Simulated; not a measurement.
# Te16Cl8Au8, PBE: a self-consistent calculation at fixed positions

Program: an electronic-structure code (development build), plane waves with its own PAW datasets. The cell is a crystal's, with a point defect. It was generated, and needn't be a real material.

## Input

Lengths are in Å, energies in eV and positions fractional. Keys for the starting density, mixing and convergence are left out.

```yaml
crystal:
  lattice:
    - [6.081731, 5.988403, 0.02632]
    - [10.176616, -6.029458, -0.032185]
    - [0.0032, -0.042167, -8.926778]
  atoms:
    - { symbol: Te, position: [0.745247, 0.537203, 0.94901] }
    - { symbol: Te, position: [0.289234, 0.019601, 0.918548] }
    - { symbol: Te, position: [0.513011, 0.314562, 0.926027] }
    - { symbol: Te, position: [0.077845, 0.804511, 0.925762] }
    - { symbol: Cl, position: [0.008936, 0.202377, 0.451835] }
    - { symbol: Te, position: [0.449534, 0.701079, 0.458216] }
    - { symbol: Te, position: [0.748431, 0.947306, 0.454567] }
    - { symbol: Te, position: [0.232467, 0.44452, 0.466783] }
    - { symbol: Te, position: [0.988862, 0.216746, 0.059802] }
    - { symbol: Te, position: [0.502366, 0.741411, 0.05634] }
    - { symbol: Te, position: [0.71572, 0.980701, 0.063073] }
    - { symbol: Te, position: [0.224903, 0.472645, 0.056602] }
    - { symbol: Te, position: [0.768296, 0.544352, 0.544875] }
    - { symbol: Te, position: [0.243457, 0.049413, 0.581548] }
    - { symbol: Te, position: [0.54327, 0.295748, 0.54049] }
    - { symbol: Te, position: [0.991401, 0.801245, 0.511343] }
    - { symbol: Au, position: [0.652505, 0.409232, 0.783553] }
    - { symbol: Au, position: [0.139016, 0.922095, 0.751084] }
    - { symbol: Au, position: [0.896685, 0.677871, 0.741447] }
    - { symbol: Au, position: [0.357358, 0.164273, 0.743934] }
    - { symbol: Au, position: [0.630275, 0.849695, 0.266799] }
    - { symbol: Au, position: [0.104306, 0.343574, 0.25174] }
    - { symbol: Au, position: [0.91862, 0.066586, 0.259314] }
    - { symbol: Au, position: [0.413528, 0.575779, 0.234684] }
    - { symbol: Cl, position: [0.537866, 0.889243, 0.769358] }
    - { symbol: Cl, position: [0.034966, 0.384602, 0.739308] }
    - { symbol: Cl, position: [0.868315, 0.104163, 0.761879] }
    - { symbol: Cl, position: [0.26369, 0.632676, 0.777714] }
    - { symbol: Te, position: [0.72022, 0.383184, 0.216466] }
    - { symbol: Cl, position: [0.184358, 0.887567, 0.241899] }
    - { symbol: Cl, position: [0.929915, 0.632917, 0.231417] }
    - { symbol: Cl, position: [0.420318, 0.133691, 0.268552] }
kpoints:
  mp_grid: { grid: [2, 2, 2], shift: [0.0, 0.5, 0.0] }
magnetization:
  spin_polarized: false
scf:
  occupations: { method: fermi_dirac, width: 0.0325 }
  lower_state_search: "off"
hamiltonian:
  pseudopotentials: { kind: paw }
  xc: pbe
basis:
  ecutwfc: 420
```

## Result

- Free energy: -225505.3576 eV per cell, -7047.0424 eV per atom (its zero depends on the PAW datasets)
- Energy extrapolated to zero smearing: -225505.3333 eV per cell
- Valence electrons: 464
- k-points at the start of the run: 4
- Spin: not polarised

Electrons near each atom are the smooth valence density's integral over a sphere (radii in Å: Te 1.40, Cl 1.28, Au 1.40). The spheres may overlap, only waves up to 11 Å⁻¹ are summed, and the values aren't ionic charges.

| Atom | Electrons |
|---|---|
| Te 1 | 14.12 |
| Te 2 | 14.21 |
| Te 3 | 14.32 |
| Te 4 | 14.27 |
| Cl 5 | 6.16 |
| Te 6 | 13.99 |
| Te 7 | 14.37 |
| Te 8 | 13.96 |
| Te 9 | 14.04 |
| Te 10 | 14.00 |
| Te 11 | 13.94 |
| Te 12 | 13.94 |
| Te 13 | 13.93 |
| Te 14 | 14.28 |
| Te 15 | 13.93 |
| Te 16 | 14.21 |
| Au 17 | 18.27 |
| Au 18 | 18.43 |
| Au 19 | 17.75 |
| Au 20 | 18.04 |
| Au 21 | 18.01 |
| Au 22 | 17.87 |
| Au 23 | 17.78 |
| Au 24 | 17.87 |
| Cl 25 | 6.16 |
| Cl 26 | 6.12 |
| Cl 27 | 6.16 |
| Cl 28 | 6.16 |
| Te 29 | 13.97 |
| Cl 30 | 6.15 |
| Cl 31 | 6.13 |
| Cl 32 | 6.13 |

Long-wave Fourier components of the smooth valence density, as its integral over the cell times exp(-iG·r), in electrons:

| h k l | d, Å | Re | Im |
|---|---|---|---|
| 0 1 0 | 11.436 | -2.52 | 3.69 |
| 0 0 1 | 8.927 | 9.50 | -1.55 |
| 1 0 0 | 8.252 | 0.51 | 1.81 |
| 1 1 0 | 7.688 | 11.0 | -14.2 |
| 0 1 1 | 7.061 | -5.25 | 2.71 |
| 0 1 -1 | 7.012 | -4.54 | -17.9 |
| 1 0 -1 | 6.083 | -25.9 | -3.47 |
| 1 0 1 | 6.036 | 13.5 | 2.67 |
| 1 -1 0 | 6.003 | 41.2 | -19.3 |
| 1 1 -1 | 5.832 | 12.2 | -15.4 |
| 1 1 1 | 5.819 | 13.9 | -19.2 |
| 0 2 0 | 5.718 | 21.6 | 29.8 |
| 1 2 0 | 5.388 | -10.7 | 2.22 |
| 1 -1 -1 | 5.004 | -153 | 10.2 |

This state isn't known to be the ground state.
